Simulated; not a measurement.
# In2Bi4Se8Br2, PBE: a self-consistent calculation at fixed positions

Program: an electronic-structure code (development build), plane waves with its own PAW datasets. The cell is strained, with displaced atoms. It was generated, and needn't be a real material.

## Input

Lengths are in Å, energies in eV and positions fractional. Keys for the starting density, mixing and convergence are left out.

```yaml
crystal:
  lattice:
    - [0.017951, 3.99641, -0.011765]
    - [10.130675, -1.952756, -0.017708]
    - [-4.614913, 2.007524, -10.235756]
  atoms:
    - { symbol: In, position: [0.810984, 0.08599, 0.416248] }
    - { symbol: In, position: [0.151515, 0.890412, 0.546261] }
    - { symbol: Bi, position: [0.1893, 0.292027, 0.884928] }
    - { symbol: Bi, position: [0.775637, 0.698459, 0.078288] }
    - { symbol: Bi, position: [0.553298, 0.329438, 0.214849] }
    - { symbol: Bi, position: [0.429469, 0.686671, 0.791548] }
    - { symbol: Se, position: [0.294692, 0.904099, 0.358916] }
    - { symbol: Se, position: [0.745627, 0.110907, 0.649229] }
    - { symbol: Se, position: [0.568249, 0.168799, 0.984934] }
    - { symbol: Se, position: [0.383639, 0.829171, 0.051197] }
    - { symbol: Se, position: [0.198027, 0.501719, 0.153809] }
    - { symbol: Se, position: [0.868786, 0.491927, 0.834504] }
    - { symbol: Se, position: [0.925633, 0.151331, 0.224631] }
    - { symbol: Se, position: [0.084076, 0.883575, 0.812284] }
    - { symbol: Br, position: [0.35654, 0.32392, 0.569995] }
    - { symbol: Br, position: [0.568122, 0.674442, 0.472657] }
kpoints:
  mp_grid: { grid: [5, 2, 2], shift: [0.5, 0.5, 0.0] }
magnetization:
  spin_polarized: false
scf:
  occupations: { method: fermi_dirac }
  lower_state_search: "off"
hamiltonian:
  pseudopotentials: { kind: paw }
  xc: pbe
basis:
  ecutwfc: 420
```

## Result

- Free energy: -110102.8076 eV per cell, -6881.4255 eV per atom (its zero depends on the PAW datasets)
- Energy extrapolated to zero smearing: -110102.8066 eV per cell
- Valence electrons: 228
- k-points at the start of the run: 10
- Spin: not polarised

Electrons near each atom are the smooth valence density's integral over a sphere (radii in Å: In 1.40, Bi 1.40, Se 1.40, Br 1.40). The spheres may overlap, only waves up to 11 Å⁻¹ are summed, and the values aren't ionic charges.

| Atom | Electrons |
|---|---|
| In 1 | 11.58 |
| In 2 | 11.63 |
| Bi 3 | 12.65 |
| Bi 4 | 12.97 |
| Bi 5 | 12.89 |
| Bi 6 | 12.78 |
| Se 7 | 15.43 |
| Se 8 | 15.05 |
| Se 9 | 15.16 |
| Se 10 | 15.32 |
| Se 11 | 14.99 |
| Se 12 | 15.02 |
| Se 13 | 15.13 |
| Se 14 | 14.98 |
| Br 15 | 6.07 |
| Br 16 | 6.07 |

Long-wave Fourier components of the smooth valence density, as the integral over the cell of the density times exp(-iG·r), in electrons:

| h k l | d, Å | Re | Im |
|---|---|---|---|
| 0 0 1 | 10.241 | 30.8 | -1.75 |
| 0 1 0 | 9.249 | 22.7 | -2.16 |
| 0 1 -1 | 8.918 | -21.0 | 4.17 |
| 0 1 1 | 5.785 | -40.7 | -1.43 |
| 0 1 -2 | 5.545 | 19.6 | 3.78 |
| 0 0 2 | 5.120 | -7.40 | 2.78 |
| 0 2 -1 | 5.064 | -22.3 | 0.08 |
| 0 2 0 | 4.625 | -14.2 | 2.10 |
| 0 2 -2 | 4.459 | -0.21 | -8.32 |
| 1 0 0 | 3.904 | -0.76 | -6.93 |
| 1 -1 1 | 3.895 | 5.02 | -2.49 |
| 0 1 2 | 3.859 | 12.6 | 17.9 |
| 1 0 1 | 3.789 | -10.5 | 4.92 |
| 1 -1 0 | 3.766 | -24.2 | 4.72 |

This state isn't known to be the ground state.
